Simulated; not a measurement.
# Eu2Sn2Se2, PBE: a self-consistent calculation at fixed positions

Program: an electronic-structure code (development build), plane waves with its own PAW datasets. The cell is a known structure type with other elements put in, then strained and with its atoms displaced. It was generated, and needn't be a real material.

## Input

Lengths are in Å, energies in eV and positions fractional. Keys for the starting density, mixing and convergence are left out.

```yaml
crystal:
  lattice:
    - [4.438333, 0.105309, -0.009457]
    - [0.105309, 4.282032, -0.072978]
    - [-0.019329, -0.149163, 9.078413]
  atoms:
    - { symbol: Eu, position: [0.215123, 0.270477, 0.676149] }
    - { symbol: Eu, position: [0.733231, 0.755383, 0.316672] }
    - { symbol: Sn, position: [0.242142, 0.250887, 0.038433] }
    - { symbol: Sn, position: [0.755921, 0.772635, 0.942052] }
    - { symbol: Se, position: [0.273025, 0.257376, 0.324462] }
    - { symbol: Se, position: [0.736844, 0.729488, 0.649799] }
kpoints:
  mp_grid: { grid: [4, 4, 2], shift: [0.0, 0.5, 0.5] }
magnetization:
  spin_polarized: false
scf:
  occupations: { method: fermi_dirac }
  lower_state_search: "off"
hamiltonian:
  pseudopotentials: { kind: paw }
  xc: pbe
basis:
  ecutwfc: 420
```

## Result

- Free energy: -40512.0302 eV per cell, -6752.0050 eV per atom (its zero depends on the PAW datasets)
- Energy extrapolated to zero smearing: -40511.1448 eV per cell
- Valence electrons: 94
- k-points at the start of the run: 16
- Spin: not polarised

Electrons near each atom are the smooth valence density's integral over a sphere (radii in Å: Eu 1.40, Sn 1.40, Se 1.40). The spheres may overlap, only waves up to 11 Å⁻¹ are summed, and the values aren't ionic charges.

| Atom | Electrons |
|---|---|
| Eu 1 | 14.74 |
| Eu 2 | 14.75 |
| Sn 3 | 12.22 |
| Sn 4 | 12.21 |
| Se 5 | 15.12 |
| Se 6 | 15.12 |

Long-wave Fourier components of the smooth valence density, as its integral over the cell times exp(-iG·r), in electrons:

| h k l | d, Å | Re | Im |
|---|---|---|---|
| 0 0 1 | 9.075 | -4.40 | -0.06 |
| 0 0 2 | 4.537 | -10.5 | -0.49 |
| 1 0 0 | 4.434 | -0.68 | 0.35 |
| 0 1 0 | 4.277 | -2.07 | -0.10 |
| 1 0 -1 | 3.989 | 7.85 | -6.06 |
| 1 0 1 | 3.979 | -4.57 | 2.52 |
| 0 1 -1 | 3.919 | 9.02 | 0.31 |
| 0 1 1 | 3.820 | -3.05 | -3.66 |
| 1 0 -2 | 3.176 | 6.45 | 4.20 |
| 1 0 2 | 3.167 | -3.93 | -1.78 |
| 0 1 -2 | 3.165 | 7.43 | -1.82 |
| 1 1 0 | 3.155 | -58.9 | -0.73 |
| 0 1 2 | 3.062 | -2.91 | 4.29 |
| 0 0 3 | 3.025 | 50.2 | 8.42 |

This state isn't known to be the ground state.
